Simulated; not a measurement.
# Cs2MoCl6, r2SCAN: a self-consistent calculation at fixed positions

Program: an electronic-structure code (development build), plane waves with its own PAW datasets. The cell is strained, with displaced atoms. It was generated, and needn't be a real material.

## Input

Lengths are in Å, energies in eV and positions fractional. Keys for the starting density, mixing and convergence are left out.

```yaml
crystal:
  lattice:
    - [-0.021374, 5.004309, 5.037233]
    - [5.023793, -0.006079, 5.021938]
    - [5.020411, 4.985632, -0.002697]
  atoms:
    - { symbol: Cs, position: [0.260232, 0.245489, 0.255821] }
    - { symbol: Cs, position: [0.744685, 0.753203, 0.76715] }
    - { symbol: Mo, position: [0.992853, 0.997355, 0.001914] }
    - { symbol: Cl, position: [0.225016, 0.769504, 0.234026] }
    - { symbol: Cl, position: [0.230137, 0.76297, 0.780974] }
    - { symbol: Cl, position: [0.778254, 0.215317, 0.781734] }
    - { symbol: Cl, position: [0.775092, 0.231213, 0.214798] }
    - { symbol: Cl, position: [0.242536, 0.218259, 0.764117] }
    - { symbol: Cl, position: [0.759253, 0.767212, 0.246322] }
kpoints:
  mp_grid: { grid: [3, 3, 3], shift: [0.0, 0.0, 0.0] }
magnetization:
  spin_polarized: false
scf:
  occupations: { method: gaussian, width: 0.1408 }
  lower_state_search: "off"
hamiltonian:
  pseudopotentials: { kind: paw }
  xc: r2scan
basis:
  ecutwfc: 500
```

## Result

- Free energy: -22854.9141 eV per cell, -2539.4349 eV per atom (its zero depends on the PAW datasets)
- Energy extrapolated to zero smearing: -22854.8461 eV per cell
- Valence electrons: 74
- k-points at the start of the run: 14
- Spin: not polarised

Electrons near each atom are the smooth valence density's integral over a sphere (radii in Å: Cs 1.40, Mo 1.40, Cl 1.28). The spheres may overlap, only waves up to 11 Å⁻¹ are summed, and the values aren't ionic charges.

| Atom | Electrons |
|---|---|
| Cs 1 | 6.69 |
| Cs 2 | 6.69 |
| Mo 3 | 13.02 |
| Cl 4 | 6.31 |
| Cl 5 | 6.32 |
| Cl 6 | 6.39 |
| Cl 7 | 6.34 |
| Cl 8 | 6.29 |
| Cl 9 | 6.29 |

Long-wave Fourier components of the smooth valence density, as the integral over the cell of the density times exp(-iG·r), in electrons:

| h k l | d, Å | Re | Im |
|---|---|---|---|
| 1 0 0 | 5.819 | 15.1 | 0.40 |
| 0 1 0 | 5.795 | 16.8 | 0.44 |
| 0 0 1 | 5.790 | 16.8 | -0.27 |
| 1 1 1 | 5.786 | 16.7 | 0.55 |
| 0 1 1 | 5.033 | 10.8 | 0.63 |
| 1 1 0 | 5.031 | 10.4 | 0.81 |
| 1 0 1 | 4.998 | 10.9 | 1.54 |
| 1 0 -1 | 3.564 | 8.70 | 1.31 |
| 1 -1 0 | 3.555 | 8.87 | 0.43 |
| 1 2 1 | 3.552 | 8.81 | -0.46 |
| 2 1 1 | 3.550 | 8.67 | 0.22 |
| 0 1 -1 | 3.541 | 8.75 | -0.56 |
| 1 1 2 | 3.538 | 8.99 | -0.83 |
| 1 -1 -1 | 3.041 | 6.24 | 0.49 |

This state isn't known to be the ground state.
